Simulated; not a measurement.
# F11Be6, PBE: a self-consistent calculation at fixed positions

Program: an electronic-structure code (development build), plane waves with its own PAW datasets. The cell is a crystal's, with a point defect. It was generated, and needn't be a real material.

## Input

Lengths are in Å, energies in eV and positions fractional. Keys for the starting density, mixing and convergence are left out.

```yaml
crystal:
  lattice:
    - [2.267556, 3.945601, -5.009619]
    - [-2.282534, 3.971942, 0.013998]
    - [2.29826, 3.998715, 5.065665]
  atoms:
    - { symbol: F, position: [0.096819, 0.866581, 0.311035] }
    - { symbol: F, position: [0.60362, 0.853372, 0.81713] }
    - { symbol: F, position: [0.592207, 0.419405, 0.131496] }
    - { symbol: F, position: [0.487223, 0.713836, 0.365518] }
    - { symbol: F, position: [0.994429, 0.725247, 0.870686] }
    - { symbol: F, position: [0.231095, 0.162301, 0.025593] }
    - { symbol: F, position: [0.741642, 0.146244, 0.529088] }
    - { symbol: F, position: [0.341543, 0.585104, 0.797981] }
    - { symbol: F, position: [0.850272, 0.576157, 0.306467] }
    - { symbol: F, position: [0.233468, 0.268019, 0.354222] }
    - { symbol: F, position: [0.730871, 0.267571, 0.854284] }
    - { symbol: Be, position: [0.069021, 0.522602, 0.410786] }
    - { symbol: Be, position: [0.573696, 0.531962, 0.910671] }
    - { symbol: Be, position: [0.169299, 0.457803, 0.830406] }
    - { symbol: Be, position: [0.664047, 0.463385, 0.328269] }
    - { symbol: Be, position: [0.267957, 0.005979, 0.260991] }
    - { symbol: Be, position: [0.768628, 0.993474, 0.766327] }
kpoints:
  mp_grid: { grid: [3, 5, 3], shift: [0.0, 0.5, 0.0] }
magnetization:
  spin_polarized: false
scf:
  occupations: { method: fermi_dirac, width: 0.0117 }
  lower_state_search: "off"
hamiltonian:
  pseudopotentials: { kind: paw }
  xc: pbe
basis:
  ecutwfc: 420
```

## Result

- Free energy: -9467.7986 eV per cell, -556.9293 eV per atom (its zero depends on the PAW datasets)
- Energy extrapolated to zero smearing: -9467.7977 eV per cell
- Valence electrons: 89
- k-points at the start of the run: 23
- Spin: not polarised

Electrons near each atom are the smooth valence density's integral over a sphere (radii in Å: F 0.96, Be 1.31). The spheres may overlap, only waves up to 11 Å⁻¹ are summed, and the values aren't ionic charges.

| Atom | Electrons |
|---|---|
| F 1 | 6.84 |
| F 2 | 6.88 |
| F 3 | 6.91 |
| F 4 | 6.87 |
| F 5 | 6.86 |
| F 6 | 6.89 |
| F 7 | 6.87 |
| F 8 | 6.85 |
| F 9 | 6.86 |
| F 10 | 6.86 |
| F 11 | 6.86 |
| Be 12 | 5.13 |
| Be 13 | 7.16 |
| Be 14 | 5.93 |
| Be 15 | 7.03 |
| Be 16 | 6.76 |
| Be 17 | 6.79 |

Long-wave Fourier components of the smooth valence density, as its integral over the cell times exp(-iG·r), in electrons:

| h k l | d, Å | Re | Im |
|---|---|---|---|
| 0 0 1 | 6.257 | 4.58 | -4.77 |
| 1 0 0 | 6.193 | -4.67 | 3.36 |
| 1 0 -1 | 5.037 | 5.88 | 1.91 |
| 0 1 1 | 4.180 | -6.22 | 2.19 |
| 1 1 0 | 4.161 | 6.70 | -0.27 |
| 1 1 1 | 3.972 | -15.1 | 4.44 |
| 1 0 1 | 3.958 | -9.53 | -6.17 |
| 0 1 0 | 3.958 | -6.59 | 2.03 |
| 0 1 2 | 3.135 | -6.75 | -19.6 |
| 0 0 2 | 3.128 | -11.5 | 29.4 |
| 1 1 -1 | 3.112 | 12.6 | -3.08 |
| 1 -1 -1 | 3.112 | 21.4 | 3.06 |
| 1 0 -2 | 3.103 | -2.07 | -4.44 |
| 2 1 0 | 3.103 | -9.26 | 20.0 |

This state isn't known to be the ground state.
